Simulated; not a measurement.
# O8La4AuLi, LDA: a self-consistent calculation at fixed positions

Program: an electronic-structure code (development build), plane waves with its own PAW datasets. The cell is a slab in vacuum. It was generated, and needn't be a real material.

## Input

Lengths are in Å, energies in eV and positions fractional. Keys for the starting density, mixing and convergence are left out.

```yaml
crystal:
  lattice:
    - [5.70957, 0.0, 0.0]
    - [-0.016216, 5.734436, 0.0]
    - [0.0, 0.0, 15.379255]
  atoms:
    - { symbol: O, position: [0.757402, 0.333444, 0.341024] }
    - { symbol: O, position: [0.259082, 0.797765, 0.336414] }
    - { symbol: O, position: [0.758021, 0.832858, 0.33797] }
    - { symbol: O, position: [0.262618, 0.31933, 0.33974] }
    - { symbol: La, position: [0.000914, 0.074567, 0.062542] }
    - { symbol: La, position: [0.006145, 0.570059, 0.213422] }
    - { symbol: La, position: [0.51508, 0.081921, 0.224752] }
    - { symbol: La, position: [0.500271, 0.572022, 0.05713] }
    - { symbol: Au, position: [0.485625, 0.56214, 0.339902] }
    - { symbol: O, position: [0.749579, 0.816613, 0.137978] }
    - { symbol: O, position: [0.247541, 0.314311, 0.138449] }
    - { symbol: O, position: [0.265907, 0.826857, 0.140678] }
    - { symbol: O, position: [0.749077, 0.331581, 0.145851] }
    - { symbol: Li, position: [0.012018, 0.081208, 0.339645] }
kpoints:
  mp_grid: { grid: [3, 3, 1], shift: [0.5, 0.0, 0.0] }
magnetization:
  spin_polarized: false
scf:
  occupations: { method: fermi_dirac, width: 0.0412 }
  lower_state_search: "off"
hamiltonian:
  pseudopotentials: { kind: paw }
  xc: lda
basis:
  ecutwfc: 420
```

## Result

- Free energy: -41822.2191 eV per cell, -2987.3014 eV per atom (its zero depends on the PAW datasets)
- Energy extrapolated to zero smearing: -41822.1821 eV per cell
- Valence electrons: 114
- k-points at the start of the run: 5
- Spin: not polarised

Electrons near each atom are the smooth valence density's integral over a sphere (radii in Å: O 0.95, La 1.40, Au 1.40, Li 1.40). The spheres may overlap, only waves up to 11 Å⁻¹ are summed, and the values aren't ionic charges.

| Atom | Electrons |
|---|---|
| O 1 | 5.50 |
| O 2 | 5.59 |
| O 3 | 5.45 |
| O 4 | 5.60 |
| La 5 | 8.30 |
| La 6 | 8.35 |
| La 7 | 8.28 |
| La 8 | 8.26 |
| Au 9 | 18.35 |
| O 10 | 5.67 |
| O 11 | 5.69 |
| O 12 | 5.66 |
| O 13 | 5.70 |
| Li 14 | 3.13 |

Long-wave Fourier components of the smooth valence density, as the integral over the cell of the density times exp(-iG·r), in electrons:

| h k l | d, Å | Re | Im |
|---|---|---|---|
| 0 0 1 | 15.379 | 14.1 | -85.1 |
| 0 0 2 | 7.690 | -27.0 | -3.14 |
| 0 1 0 | 5.734 | -14.0 | 4.72 |
| 1 0 0 | 5.710 | -14.4 | -1.12 |
| 0 1 1 | 5.373 | 10.3 | 9.01 |
| 0 1 -1 | 5.373 | 2.81 | -13.7 |
| 1 0 1 | 5.353 | 6.61 | 12.4 |
| 1 0 -1 | 5.353 | 8.25 | -11.2 |
| 0 0 3 | 5.126 | 18.2 | -16.2 |
| 0 1 2 | 4.597 | 0.99 | -12.3 |
| 0 1 -2 | 4.597 | 9.13 | 9.30 |
| 1 0 2 | 4.584 | 6.97 | -12.2 |
| 1 0 -2 | 4.584 | 4.51 | 12.4 |
| 1 -1 0 | 4.052 | 13.9 | 8.03 |

This state isn't known to be the ground state.
